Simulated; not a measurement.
# Bi2In4Se4, PBE: a self-consistent calculation at fixed positions

Program: an electronic-structure code (development build), plane waves with its own PAW datasets. The cell is a known structure type with other elements put in, at an estimated volume. It was generated, and needn't be a real material.

## Input

Lengths are in Å, energies in eV and positions fractional. Keys for the starting density, mixing and convergence are left out.

```yaml
crystal:
  lattice:
    - [0.0, 7.502003, 0.0]
    - [7.502003, 0.0, 0.0]
    - [3.751001, 3.751001, -5.537906]
  atoms:
    - { symbol: Bi, position: [0.021, 0.021, 0.958] }
    - { symbol: Bi, position: [0.771, 0.271, 0.458] }
    - { symbol: In, position: [0.61, 0.41, 0.18] }
    - { symbol: In, position: [0.16, 0.46, 0.68] }
    - { symbol: In, position: [0.21, 0.41, 0.18] }
    - { symbol: In, position: [0.16, 0.86, 0.68] }
    - { symbol: Se, position: [0.95, 0.67, 0.66] }
    - { symbol: Se, position: [0.42, 0.64, 0.16] }
    - { symbol: Se, position: [0.39, 0.67, 0.66] }
    - { symbol: Se, position: [0.42, 0.2, 0.16] }
kpoints:
  mp_grid: { grid: [3, 3, 3], shift: [0.0, 0.0, 0.5] }
magnetization:
  spin_polarized: false
scf:
  occupations: { method: cold, width: 0.2609 }
  lower_state_search: "off"
hamiltonian:
  pseudopotentials: { kind: paw }
  xc: pbe
basis:
  ecutwfc: 420
```

## Result

- Free energy: -69053.9872 eV per cell, -6905.3987 eV per atom (its zero depends on the PAW datasets)
- Energy extrapolated to zero smearing: -69053.9617 eV per cell
- Valence electrons: 146
- k-points at the start of the run: 6
- Spin: not polarised

Electrons near each atom are the smooth valence density's integral over a sphere (radii in Å: Bi 1.40, In 1.40, Se 1.40). The spheres may overlap, only waves up to 11 Å⁻¹ are summed, and the values aren't ionic charges.

| Atom | Electrons |
|---|---|
| Bi 1 | 12.87 |
| Bi 2 | 12.87 |
| In 3 | 11.99 |
| In 4 | 11.99 |
| In 5 | 11.99 |
| In 6 | 11.99 |
| Se 7 | 15.48 |
| Se 8 | 15.48 |
| Se 9 | 15.48 |
| Se 10 | 15.48 |

Long-wave Fourier components of the smooth valence density, as its integral over the cell times exp(-iG·r), in electrons:

| h k l | d, Å | Re | Im |
|---|---|---|---|
| 0 1 0 | 6.211 | -30.3 | 2.49 |
| 0 1 1 | 6.211 | -30.3 | -2.49 |
| 1 0 0 | 6.211 | -2.49 | -30.3 |
| 1 0 1 | 6.211 | -2.49 | 30.3 |
| 1 1 2 | 3.831 | 28.7 | -12.8 |
| 1 -1 1 | 3.831 | 28.7 | -12.8 |
| 1 1 0 | 3.831 | 28.7 | 12.8 |
| 1 -1 -1 | 3.831 | 28.7 | 12.8 |
| 0 2 1 | 3.751 | 24.8 | 0.00 |
| 2 0 1 | 3.751 | 24.8 | 0.00 |
| 1 0 2 | 3.312 | -16.8 | 41.3 |
| 0 1 2 | 3.312 | 41.3 | 16.8 |
| 0 1 -1 | 3.312 | 41.3 | -16.8 |
| 1 0 -1 | 3.312 | -16.8 | -41.3 |

This state isn't known to be the ground state.
